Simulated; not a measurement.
# Br6Rb2Sn, PBE: a self-consistent calculation at fixed positions

Program: an electronic-structure code (development build), plane waves with its own PAW datasets. The cell is a known structure type with other elements put in, then strained and with its atoms displaced. It was generated, and needn't be a real material.

## Input

Lengths are in Å, energies in eV and positions fractional. Keys for the starting density, mixing and convergence are left out.

```yaml
crystal:
  lattice:
    - [-0.006428, 5.299212, 5.461927]
    - [5.313136, -0.002955, 5.458454]
    - [5.434578, 5.417181, -0.124397]
  atoms:
    - { symbol: Br, position: [0.748643, 0.245726, 0.262203] }
    - { symbol: Br, position: [0.211398, 0.759487, 0.266927] }
    - { symbol: Br, position: [0.255783, 0.763489, 0.741185] }
    - { symbol: Br, position: [0.74831, 0.261108, 0.721161] }
    - { symbol: Br, position: [0.226182, 0.23222, 0.761134] }
    - { symbol: Br, position: [0.784579, 0.746923, 0.235481] }
    - { symbol: Rb, position: [0.238228, 0.246222, 0.251324] }
    - { symbol: Rb, position: [0.746159, 0.75686, 0.750037] }
    - { symbol: Sn, position: [0.984576, 0.992802, 0.045779] }
kpoints:
  mp_grid: { grid: [3, 3, 3], shift: [0.0, 0.5, 0.5] }
magnetization:
  spin_polarized: false
scf:
  occupations: { method: fermi_dirac }
  lower_state_search: "off"
hamiltonian:
  pseudopotentials: { kind: paw }
  xc: pbe
basis:
  ecutwfc: 420
```

## Result

- Free energy: -29268.0120 eV per cell, -3252.0013 eV per atom (its zero depends on the PAW datasets)
- Energy extrapolated to zero smearing: -29268.0104 eV per cell
- Valence electrons: 74
- k-points at the start of the run: 14
- Spin: not polarised

Electrons near each atom are the smooth valence density's integral over a sphere (radii in Å: Br 1.40, Rb 1.40, Sn 1.40). The spheres may overlap, only waves up to 11 Å⁻¹ are summed, and the values aren't ionic charges.

| Atom | Electrons |
|---|---|
| Br 1 | 6.09 |
| Br 2 | 6.16 |
| Br 3 | 6.03 |
| Br 4 | 6.01 |
| Br 5 | 6.05 |
| Br 6 | 6.12 |
| Rb 7 | 7.43 |
| Rb 8 | 7.43 |
| Sn 9 | 12.24 |

Long-wave Fourier components of the smooth valence density, as its integral over the cell times exp(-iG·r), in electrons:

| h k l | d, Å | Re | Im |
|---|---|---|---|
| 0 0 1 | 6.396 | 9.89 | -3.11 |
| 1 0 0 | 6.212 | 15.3 | 1.21 |
| 0 1 0 | 6.208 | 13.4 | 0.49 |
| 1 1 1 | 6.207 | 12.5 | -1.52 |
| 1 1 0 | 5.520 | 8.83 | 0.93 |
| 0 1 1 | 5.375 | 8.07 | -1.59 |
| 1 0 1 | 5.358 | 8.40 | -5.03 |
| 1 0 -1 | 3.896 | 11.4 | 5.32 |
| 0 1 -1 | 3.887 | 11.6 | 3.37 |
| 1 1 2 | 3.835 | 11.2 | -3.92 |
| 1 2 1 | 3.807 | 12.1 | -0.59 |
| 2 1 1 | 3.803 | 12.6 | -2.00 |
| 1 -1 0 | 3.755 | 11.9 | -1.29 |
| 1 1 -1 | 3.360 | 3.64 | 3.64 |

This state isn't known to be the ground state.
